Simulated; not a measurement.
# Se2Mg4F2, a composed functional: a self-consistent calculation at fixed positions

Program: an electronic-structure code (development build), plane waves with its own PAW datasets. The cell is a known structure type with other elements put in, at an estimated volume. It was generated, and needn't be a real material.

## Input

Lengths are in Å, energies in eV and positions fractional. Keys for the starting density, mixing and convergence are left out.

```yaml
crystal:
  lattice:
    - [0.0, 4.655215, 0.0]
    - [4.655215, 0.0, 0.0]
    - [2.327608, 2.327608, -5.583811]
  atoms:
    - { symbol: Se, position: [0.5, 0.5, 0.0] }
    - { symbol: Se, position: [0.25, 0.75, 0.5] }
    - { symbol: Mg, position: [0.1595, 0.1595, 0.681] }
    - { symbol: Mg, position: [0.9095, 0.4095, 0.181] }
    - { symbol: Mg, position: [0.5905, 0.0905, 0.819] }
    - { symbol: Mg, position: [0.8405, 0.8405, 0.319] }
    - { symbol: F, position: [0.0, 0.0, 0.0] }
    - { symbol: F, position: [0.75, 0.25, 0.5] }
kpoints:
  mp_grid: { grid: [4, 4, 3], shift: [0.0, 0.0, 0.5] }
magnetization:
  spin_polarized: false
scf:
  occupations: { method: methfessel_paxton, width: 0.1033 }
  lower_state_search: "off"
hamiltonian:
  pseudopotentials: { kind: paw }
  xc: { exchange: r2scan, correlation: pbe }
basis:
  ecutwfc: 500
```

## Result

- Free energy: -20282.1236 eV per cell, -2535.2654 eV per atom (its zero depends on the PAW datasets)
- Energy extrapolated to zero smearing: -20282.1236 eV per cell
- Valence electrons: 86
- k-points at the start of the run: 17
- Spin: not polarised

Electrons near each atom are the smooth valence density's integral over a sphere (radii in Å: Se 1.40, Mg 1.40, F 0.96). The spheres may overlap, only waves up to 11 Å⁻¹ are summed, and the values aren't ionic charges.

| Atom | Electrons |
|---|---|
| Se 1 | 15.30 |
| Se 2 | 15.30 |
| Mg 3 | 9.73 |
| Mg 4 | 9.73 |
| Mg 5 | 9.73 |
| Mg 6 | 9.73 |
| F 7 | 6.87 |
| F 8 | 6.87 |

Long-wave Fourier components of the smooth valence density, as its integral over the cell times exp(-iG·r), in electrons:

| h k l | d, Å | Re | Im |
|---|---|---|---|
| 0 1 0 | 4.297 | 1.71 | -1.71 |
| 1 0 0 | 4.297 | 1.71 | 1.71 |
| 0 1 1 | 4.297 | 1.71 | 1.71 |
| 1 0 1 | 4.297 | 1.71 | -1.71 |
| 0 1 2 | 2.907 | -19.2 | 19.2 |
| 0 1 -1 | 2.907 | -19.2 | -19.2 |
| 1 0 2 | 2.907 | -19.2 | -19.2 |
| 1 0 -1 | 2.907 | -19.2 | 19.2 |
| 1 -1 -1 | 2.836 | 20.2 | 0.00 |
| 1 1 0 | 2.836 | 20.2 | 0.00 |
| 1 1 2 | 2.836 | 20.2 | 0.00 |
| 1 -1 1 | 2.836 | 20.2 | 0.00 |
| 0 0 2 | 2.792 | 13.5 | 0.00 |
| 0 2 1 | 2.328 | 52.2 | 0.00 |

This state isn't known to be the ground state.
